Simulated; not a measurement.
# Ag2Sc2O4F, r2SCAN: a self-consistent calculation at fixed positions

Program: an electronic-structure code (development build), plane waves with its own PAW datasets. The cell is a crystal's, with a point defect. It was generated, and needn't be a real material.

## Input

Lengths are in Å, energies in eV and positions fractional. Keys for the starting density, mixing and convergence are left out.

```yaml
crystal:
  lattice:
    - [1.62512, 2.886384, 0.029392]
    - [-1.656469, 2.904484, -0.007037]
    - [0.139565, 0.049449, 12.70792]
  atoms:
    - { symbol: Ag, position: [0.333993, 0.310324, 0.255539] }
    - { symbol: Ag, position: [0.661794, 0.679202, 0.74883] }
    - { symbol: Sc, position: [0.989277, 0.027622, 0.000358] }
    - { symbol: Sc, position: [0.009294, 0.012999, 0.492248] }
    - { symbol: O, position: [0.34206, 0.333339, 0.088472] }
    - { symbol: O, position: [0.67585, 0.681972, 0.580068] }
    - { symbol: O, position: [0.339721, 0.342733, 0.417232] }
    - { symbol: O, position: [0.650324, 0.672683, 0.917155] }
    - { symbol: F, position: [0.425996, 0.198077, 0.645153] }
kpoints:
  mp_grid: { grid: [6, 6, 2], shift: [0.5, 0.5, 0.0] }
magnetization:
  spin_polarized: false
scf:
  occupations: { method: fermi_dirac }
  lower_state_search: "off"
hamiltonian:
  pseudopotentials: { kind: paw }
  xc: r2scan
total_charge: -1
basis:
  ecutwfc: 500
```

## Result

- Free energy: -22566.4168 eV per cell, -2507.3796 eV per atom (its zero depends on the PAW datasets)
- Energy extrapolated to zero smearing: -22566.3667 eV per cell
- Valence electrons: 92
- k-points at the start of the run: 36
- Spin: not polarised

Electrons near each atom are the smooth valence density's integral over a sphere (radii in Å: Ag 1.40, Sc 1.40, O 0.95, F 0.96). The spheres may overlap, only waves up to 11 Å⁻¹ are summed, and the values aren't ionic charges.

| Atom | Electrons |
|---|---|
| Ag 1 | 18.17 |
| Ag 2 | 18.26 |
| Sc 3 | 9.78 |
| Sc 4 | 9.87 |
| O 5 | 5.72 |
| O 6 | 5.78 |
| O 7 | 5.78 |
| O 8 | 5.73 |
| F 9 | 6.84 |

Long-wave Fourier components of the smooth valence density, as its integral over the cell times exp(-iG·r), in electrons:

| h k l | d, Å | Re | Im |
|---|---|---|---|
| 0 0 1 | 12.705 | -5.20 | 4.72 |
| 0 0 2 | 6.353 | -5.94 | -4.77 |
| 0 0 3 | 4.235 | 6.80 | 1.17 |
| 0 0 4 | 3.176 | 25.1 | 2.67 |
| 1 1 0 | 2.895 | -14.6 | 2.17 |
| 0 1 0 | 2.868 | -4.78 | -6.50 |
| 1 0 0 | 2.841 | -14.6 | -2.38 |
| 1 1 1 | 2.828 | 27.5 | -5.61 |
| 1 1 -1 | 2.818 | -21.0 | -0.21 |
| 0 1 -1 | 2.807 | 24.8 | 1.98 |
| 0 1 1 | 2.788 | -26.2 | 3.34 |
| 1 0 1 | 2.786 | -23.3 | -1.85 |
| 1 0 -1 | 2.759 | 28.2 | 6.26 |
| 1 1 2 | 2.642 | 24.5 | 2.66 |

This state isn't known to be the ground state.
